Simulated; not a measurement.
# Y3Si3Mg3, a composed functional: a self-consistent calculation at fixed positions

Program: an electronic-structure code (development build), plane waves with its own PAW datasets. The cell is a known structure type with other elements put in, then strained and with its atoms displaced. It was generated, and needn't be a real material.

## Input

Lengths are in Å, energies in eV and positions fractional. Keys for the starting density, mixing and convergence are left out.

```yaml
crystal:
  lattice:
    - [3.492394, 6.036089, 0.015476]
    - [-3.478425, 6.028024, -0.008298]
    - [0.014458, 0.00252, 4.251914]
  atoms:
    - { symbol: "Y", position: [0.59546, 0.39445, 0.482823] }
    - { symbol: "Y", position: [0.407405, 0.96227, 0.536654] }
    - { symbol: "Y", position: [0.94993, 0.592458, 0.451494] }
    - { symbol: Si, position: [0.418921, 0.305868, 0.950131] }
    - { symbol: Si, position: [0.67019, 0.689161, 0.966724] }
    - { symbol: Si, position: [0.998682, 0.028089, 0.483141] }
    - { symbol: Mg, position: [0.235711, 0.790466, 0.992935] }
    - { symbol: Mg, position: [0.764671, 0.976062, 0.964122] }
    - { symbol: Mg, position: [0.07594, 0.206136, 0.00239] }
kpoints:
  mp_grid: { grid: [3, 3, 4], shift: [0.0, 0.0, 0.0] }
magnetization:
  spin_polarized: false
scf:
  occupations: { method: tetrahedron }
  lower_state_search: "off"
hamiltonian:
  pseudopotentials: { kind: paw }
  xc: { exchange: r2scan, correlation: pbe }
basis:
  ecutwfc: 500
```

## Result

- Free energy: -19276.1598 eV per cell, -2141.7955 eV per atom (its zero depends on the PAW datasets)
- Valence electrons: 75
- k-points at the start of the run: 19
- Spin: not polarised

Electrons near each atom are the smooth valence density's integral over a sphere (radii in Å: Y 1.40, Si 1.40, Mg 1.40). The spheres may overlap, only waves up to 11 Å⁻¹ are summed, and the values aren't ionic charges.

| Atom | Electrons |
|---|---|
| Y 1 | 9.03 |
| Y 2 | 9.14 |
| Y 3 | 8.94 |
| Si 4 | 3.50 |
| Si 5 | 3.63 |
| Si 6 | 3.57 |
| Mg 7 | 9.21 |
| Mg 8 | 9.37 |
| Mg 9 | 9.21 |

Long-wave Fourier components of the smooth valence density, as its integral over the cell times exp(-iG·r), in electrons:

| h k l | d, Å | Re | Im |
|---|---|---|---|
| 1 0 0 | 6.042 | 2.05 | -0.02 |
| 1 1 0 | 6.032 | 1.29 | -4.73 |
| 0 1 0 | 6.030 | 8.68 | 2.32 |
| 0 0 1 | 4.252 | 5.19 | 1.76 |
| 1 0 1 | 3.488 | 9.16 | -8.12 |
| 2 1 0 | 3.487 | -19.0 | -6.25 |
| 1 -1 0 | 3.485 | -3.31 | -3.16 |
| 0 1 -1 | 3.483 | 12.7 | -4.03 |
| 1 2 0 | 3.480 | -4.72 | -1.92 |
| 1 1 1 | 3.477 | 5.74 | 1.71 |
| 1 1 -1 | 3.473 | 6.72 | 1.85 |
| 1 0 -1 | 3.466 | 8.61 | -1.89 |
| 0 1 1 | 3.466 | 12.0 | 5.32 |
| 2 0 0 | 3.021 | -0.67 | -2.78 |

This state isn't known to be the ground state.
